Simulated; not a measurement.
# Te8In8Br8, r2SCAN: a self-consistent calculation at fixed positions

Program: an electronic-structure code (development build), plane waves with its own PAW datasets. The cell is a slab in vacuum. It was generated, and needn't be a real material.

## Input

Lengths are in Å, energies in eV and positions fractional. Keys for the starting density, mixing and convergence are left out.

```yaml
crystal:
  lattice:
    - [7.522787, 0.0, 0.0]
    - [0.077685, 7.695775, 0.0]
    - [0.0, 0.0, 25.158552]
  atoms:
    - { symbol: Te, position: [0.074099, 0.11501, 0.195809] }
    - { symbol: Te, position: [0.507225, 0.086752, 0.481688] }
    - { symbol: Te, position: [0.861209, 0.630102, 0.08497] }
    - { symbol: Te, position: [0.296314, 0.582145, 0.370795] }
    - { symbol: Te, position: [0.573916, 0.841521, 0.233377] }
    - { symbol: Te, position: [0.995267, 0.819288, 0.514238] }
    - { symbol: Te, position: [0.353584, 0.356682, 0.051916] }
    - { symbol: Te, position: [0.796184, 0.346927, 0.340849] }
    - { symbol: In, position: [0.021144, 0.291093, 0.104782] }
    - { symbol: In, position: [0.4524, 0.263782, 0.391098] }
    - { symbol: In, position: [0.927452, 0.787772, 0.177305] }
    - { symbol: In, position: [0.355999, 0.764481, 0.457683] }
    - { symbol: In, position: [0.194951, 0.692577, 0.034178] }
    - { symbol: In, position: [0.635309, 0.666953, 0.320009] }
    - { symbol: In, position: [0.732137, 0.175984, 0.248733] }
    - { symbol: In, position: [0.172213, 0.157977, 0.532893] }
    - { symbol: Br, position: [0.838371, 0.09366, 0.045835] }
    - { symbol: Br, position: [0.266209, 0.069532, 0.33604] }
    - { symbol: Br, position: [0.095011, 0.587354, 0.239248] }
    - { symbol: Br, position: [0.528256, 0.554587, 0.52455] }
    - { symbol: Br, position: [0.376112, 0.896227, 0.094305] }
    - { symbol: Br, position: [0.816238, 0.855869, 0.381638] }
    - { symbol: Br, position: [0.555606, 0.376139, 0.188653] }
    - { symbol: Br, position: [0.982973, 0.355725, 0.473152] }
kpoints:
  mp_grid: { grid: [3, 3, 1], shift: [0.5, 0.5, 0.0] }
magnetization:
  spin_polarized: false
scf:
  occupations: { method: fermi_dirac }
  lower_state_search: "off"
hamiltonian:
  pseudopotentials: { kind: paw }
  xc: r2scan
basis:
  ecutwfc: 500
```

## Result

- Free energy: -123208.6115 eV per cell, -5133.6921 eV per atom (its zero depends on the PAW datasets)
- Energy extrapolated to zero smearing: -123208.5578 eV per cell
- Valence electrons: 288
- k-points at the start of the run: 5
- Spin: not polarised

Electrons near each atom are the smooth valence density's integral over a sphere (radii in Å: Te 1.40, In 1.40, Br 1.40). The spheres may overlap, only waves up to 11 Å⁻¹ are summed, and the values aren't ionic charges.

| Atom | Electrons |
|---|---|
| Te 1 | 14.13 |
| Te 2 | 14.12 |
| Te 3 | 14.12 |
| Te 4 | 14.16 |
| Te 5 | 14.14 |
| Te 6 | 13.94 |
| Te 7 | 14.01 |
| Te 8 | 14.13 |
| In 9 | 11.42 |
| In 10 | 11.47 |
| In 11 | 11.43 |
| In 12 | 11.38 |
| In 13 | 11.30 |
| In 14 | 11.49 |
| In 15 | 11.42 |
| In 16 | 11.29 |
| Br 17 | 6.09 |
| Br 18 | 6.12 |
| Br 19 | 6.10 |
| Br 20 | 6.05 |
| Br 21 | 6.05 |
| Br 22 | 6.09 |
| Br 23 | 6.08 |
| Br 24 | 6.06 |

Long-wave Fourier components of the smooth valence density, as the integral over the cell of the density times exp(-iG·r), in electrons:

| h k l | d, Å | Re | Im |
|---|---|---|---|
| 0 0 1 | 25.159 | -34.2 | -154 |
| 0 0 2 | 12.579 | 33.6 | -12.5 |
| 0 0 3 | 8.386 | -24.9 | -38.8 |
| 0 1 0 | 7.696 | -0.98 | 2.23 |
| 1 0 0 | 7.522 | 4.66 | -8.31 |
| 0 1 1 | 7.359 | -15.9 | 4.90 |
| 0 1 -1 | 7.359 | -16.2 | -4.05 |
| 1 0 1 | 7.207 | 47.9 | 6.44 |
| 1 0 -1 | 7.207 | 11.8 | 4.57 |
| 0 1 2 | 6.565 | -2.13 | -9.74 |
| 0 1 -2 | 6.565 | -5.63 | 13.7 |
| 1 0 2 | 6.456 | -1.38 | -91.2 |
| 1 0 -2 | 6.456 | 5.86 | -1.09 |
| 0 0 4 | 6.290 | 25.2 | -30.0 |

This state isn't known to be the ground state.
